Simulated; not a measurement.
# Fe2Sb4O8, a composed functional: a self-consistent calculation at fixed positions

Program: an electronic-structure code (development build), plane waves with its own PAW datasets. The cell is a known structure type with other elements put in, then strained and with its atoms displaced. It was generated, and needn't be a real material.

## Input

Lengths are in Å, energies in eV and positions fractional. Keys for the starting density, mixing and convergence are left out.

```yaml
crystal:
  lattice:
    - [-0.021934, 0.020069, 5.673993]
    - [4.134286, -4.04946, 2.806345]
    - [4.22529, 4.11853, -2.838358]
  atoms:
    - { symbol: Fe, position: [0.177617, 0.997084, 0.994376] }
    - { symbol: Fe, position: [0.673651, 0.998017, 0.995133] }
    - { symbol: Sb, position: [0.3349, 0.831217, 0.504548] }
    - { symbol: Sb, position: [0.163459, 0.501209, 0.834535] }
    - { symbol: Sb, position: [0.667452, 0.162814, 0.502248] }
    - { symbol: Sb, position: [0.834932, 0.498481, 0.167799] }
    - { symbol: O, position: [0.861393, 0.896148, 0.304452] }
    - { symbol: O, position: [0.755621, 0.695634, 0.897899] }
    - { symbol: O, position: [0.453705, 0.103808, 0.697079] }
    - { symbol: O, position: [0.558889, 0.300988, 0.10954] }
    - { symbol: O, position: [0.260372, 0.104533, 0.307747] }
    - { symbol: O, position: [0.362243, 0.697975, 0.100391] }
    - { symbol: O, position: [0.056358, 0.905303, 0.696642] }
    - { symbol: O, position: [0.963277, 0.306687, 0.898897] }
kpoints:
  mp_grid: { grid: [4, 3, 3], shift: [0.0, 0.5, 0.5] }
magnetization:
  spin_polarized: false
scf:
  occupations: { method: fermi_dirac }
  lower_state_search: "off"
hamiltonian:
  pseudopotentials: { kind: paw }
  xc: { exchange: r2scan, correlation: pbesol }
basis:
  ecutwfc: 500
```

## Result

- Free energy: -39564.8779 eV per cell, -2826.0627 eV per atom (its zero depends on the PAW datasets)
- Energy extrapolated to zero smearing: -39564.6675 eV per cell
- Valence electrons: 140
- k-points at the start of the run: 19
- Spin: not polarised

Electrons near each atom are the smooth valence density's integral over a sphere (radii in Å: Fe 1.40, Sb 1.40, O 0.95). The spheres may overlap, only waves up to 11 Å⁻¹ are summed, and the values aren't ionic charges.

| Atom | Electrons |
|---|---|
| Fe 1 | 16.69 |
| Fe 2 | 16.67 |
| Sb 3 | 12.91 |
| Sb 4 | 12.93 |
| Sb 5 | 12.96 |
| Sb 6 | 12.91 |
| O 7 | 5.72 |
| O 8 | 5.75 |
| O 9 | 5.75 |
| O 10 | 5.72 |
| O 11 | 5.72 |
| O 12 | 5.74 |
| O 13 | 5.77 |
| O 14 | 5.75 |

Long-wave Fourier components of the smooth valence density, as its integral over the cell times exp(-iG·r), in electrons:

| h k l | d, Å | Re | Im |
|---|---|---|---|
| 0 0 1 | 5.898 | 26.6 | 1.25 |
| 0 1 0 | 5.801 | 26.9 | 0.37 |
| 1 0 -1 | 4.712 | -0.45 | -0.44 |
| 1 0 0 | 4.679 | -0.13 | -0.22 |
| 1 1 0 | 4.678 | -0.99 | -0.33 |
| 1 1 -1 | 4.648 | -1.16 | -0.45 |
| 0 1 1 | 4.179 | -6.64 | 1.81 |
| 0 1 -1 | 4.093 | -5.83 | -0.78 |
| 1 0 -2 | 3.132 | -21.6 | -10.2 |
| 1 1 1 | 3.122 | -21.0 | -9.22 |
| 1 -1 -1 | 3.112 | 20.6 | 8.83 |
| 1 0 1 | 3.104 | 21.5 | 8.64 |
| 1 1 -2 | 3.095 | 20.6 | 9.77 |
| 1 -1 0 | 3.085 | -21.4 | -8.53 |

This state isn't known to be the ground state.
